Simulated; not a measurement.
# O4In2Ag2, r2SCAN +U: a self-consistent calculation at fixed positions

Program: an electronic-structure code (development build), plane waves with its own PAW datasets. The cell matches entry 1509396 of the Crystallography Open Database, at 0.986 times its volume per atom.

## Input

Lengths are in Å, energies in eV and positions fractional. Keys for the starting density, mixing and convergence are left out.

```yaml
crystal:
  lattice:
    - [1.668773, 2.890397, 0.0]
    - [-1.668773, 2.890397, 0.0]
    - [0.0, 0.0, 12.635494]
  atoms:
    - { symbol: O, position: [0.3333, 0.3334, 0.0851] }
    - { symbol: O, position: [0.6666, 0.6667, 0.5851] }
    - { symbol: O, position: [0.3333, 0.3334, 0.4149] }
    - { symbol: O, position: [0.6667, 0.6667, 0.9149] }
    - { symbol: In, position: [0.0, 0.0, 0.0] }
    - { symbol: In, position: [0.0, 0.0, 0.5] }
    - { symbol: Ag, position: [0.3333, 0.3334, 0.25] }
    - { symbol: Ag, position: [0.6666, 0.6667, 0.75] }
kpoints:
  mp_grid: { grid: [6, 6, 2], shift: [0.0, 0.0, 0.0] }
magnetization:
  spin_polarized: false
scf:
  occupations: { method: fermi_dirac }
  lower_state_search: "off"
hamiltonian:
  pseudopotentials: { kind: paw }
  xc: r2scan
  hubbard:
    projectors: all-electron-ortho-atomic
    sites: [{ species: In, l: d, u_eff: 2.44 }]
basis:
  ecutwfc: 500
```

## Result

- Free energy: -28705.3240 eV per cell, -3588.1655 eV per atom (its zero depends on the PAW datasets)
- Energy extrapolated to zero smearing: -28705.3221 eV per cell
- Valence electrons: 88
- k-points at the start of the run: 40
- Spin: not polarised

Electrons near each atom are the smooth valence density's integral over a sphere (radii in Å: O 0.95, In 1.40, Ag 1.40). The spheres may overlap, only waves up to 11 Å⁻¹ are summed, and the values aren't ionic charges.

| Atom | Electrons |
|---|---|
| O 1 | 5.70 |
| O 2 | 5.70 |
| O 3 | 5.70 |
| O 4 | 5.70 |
| In 5 | 11.52 |
| In 6 | 11.52 |
| Ag 7 | 18.08 |
| Ag 8 | 18.08 |

Eigenvalues of the Hubbard occupation matrices (for one spin):

- In 5 4d: 1.00 1.00 1.00 1.00 1.00
- In 6 4d: 1.00 1.00 1.00 1.00 1.00

Long-wave Fourier components of the smooth valence density, as the integral over the cell of the density times exp(-iG·r), in electrons:

| h k l | d, Å | Re | Im |
|---|---|---|---|
| 0 0 2 | 6.318 | -1.09 | 0.00 |
| 0 0 4 | 3.159 | 32.0 | 0.00 |
| 0 1 0 | 2.890 | -6.54 | 0.01 |
| 1 0 0 | 2.890 | -6.54 | -0.01 |
| 1 1 0 | 2.890 | -6.53 | 0.00 |
| 0 1 1 | 2.818 | -28.5 | 0.01 |
| 0 1 -1 | 2.818 | 28.5 | -0.01 |
| 1 0 1 | 2.818 | -28.5 | -0.01 |
| 1 0 -1 | 2.818 | 28.5 | 0.01 |
| 1 1 1 | 2.818 | 28.5 | 0.00 |
| 1 1 -1 | 2.818 | -28.5 | 0.00 |
| 0 1 2 | 2.628 | 20.8 | 0.00 |
| 0 1 -2 | 2.628 | 20.8 | 0.00 |
| 1 0 2 | 2.628 | 20.8 | 0.00 |

This state isn't known to be the ground state.
